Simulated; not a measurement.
# HoO6ReCs2, PBE: a self-consistent calculation at fixed positions

Program: an electronic-structure code (development build), plane waves with its own PAW datasets. The cell is a known structure type with other elements put in, then strained and with its atoms displaced. It was generated, and needn't be a real material.

## Input

Lengths are in Å, energies in eV and positions fractional. Keys for the starting density, mixing and convergence are left out.

```yaml
crystal:
  lattice:
    - [-0.000158, 4.311929, 4.311789]
    - [4.311715, -0.000128, 4.311758]
    - [4.311826, 4.312009, -0.000238]
  atoms:
    - { symbol: Ho, position: [0.497449, 0.502142, 0.494684] }
    - { symbol: O, position: [0.748621, 0.254269, 0.245378] }
    - { symbol: O, position: [0.250392, 0.74914, 0.248429] }
    - { symbol: O, position: [0.251646, 0.751376, 0.743061] }
    - { symbol: O, position: [0.747079, 0.256991, 0.744994] }
    - { symbol: O, position: [0.248696, 0.244851, 0.753674] }
    - { symbol: O, position: [0.752169, 0.744079, 0.252568] }
    - { symbol: Re, position: [0.004159, 0.997063, 0.995427] }
    - { symbol: Cs, position: [0.250733, 0.249568, 0.250465] }
    - { symbol: Cs, position: [0.74291, 0.754418, 0.750505] }
kpoints:
  mp_grid: { grid: [4, 4, 4], shift: [0.0, 0.0, 0.0] }
magnetization:
  spin_polarized: false
scf:
  occupations: { method: fermi_dirac }
  lower_state_search: "off"
hamiltonian:
  pseudopotentials: { kind: paw }
  xc: pbe
basis:
  ecutwfc: 420
```

## Result

- Free energy: -36932.2895 eV per cell, -3693.2289 eV per atom (its zero depends on the PAW datasets)
- Energy extrapolated to zero smearing: -36931.9231 eV per cell
- Valence electrons: 90
- k-points at the start of the run: 36
- Spin: not polarised

Electrons near each atom are the smooth valence density's integral over a sphere (radii in Å: Ho 1.40, O 0.95, Re 1.40, Cs 1.40). The spheres may overlap, only waves up to 11 Å⁻¹ are summed, and the values aren't ionic charges.

| Atom | Electrons |
|---|---|
| Ho 1 | 19.34 |
| O 2 | 5.55 |
| O 3 | 5.57 |
| O 4 | 5.56 |
| O 5 | 5.55 |
| O 6 | 5.56 |
| O 7 | 5.56 |
| Re 8 | 13.12 |
| Cs 9 | 6.76 |
| Cs 10 | 6.76 |

Long-wave Fourier components of the smooth valence density, as its integral over the cell times exp(-iG·r), in electrons:

| h k l | d, Å | Re | Im |
|---|---|---|---|
| 0 0 1 | 4.979 | -5.99 | -0.27 |
| 1 0 0 | 4.979 | -6.23 | -0.56 |
| 0 1 0 | 4.979 | -6.06 | 0.44 |
| 1 1 1 | 4.979 | -5.70 | -0.37 |
| 1 0 1 | 4.312 | 27.2 | 0.50 |
| 1 1 0 | 4.312 | 27.2 | -0.78 |
| 0 1 1 | 4.312 | 27.2 | 0.96 |
| 0 1 -1 | 3.049 | 18.8 | -1.41 |
| 1 0 -1 | 3.049 | 18.8 | -0.48 |
| 1 -1 0 | 3.049 | 18.8 | -0.50 |
| 1 1 2 | 3.049 | 18.8 | 0.54 |
| 2 1 1 | 3.049 | 18.8 | 0.72 |
| 1 2 1 | 3.049 | 18.8 | 0.06 |
| 1 0 2 | 2.600 | -5.06 | -0.78 |

This state isn't known to be the ground state.
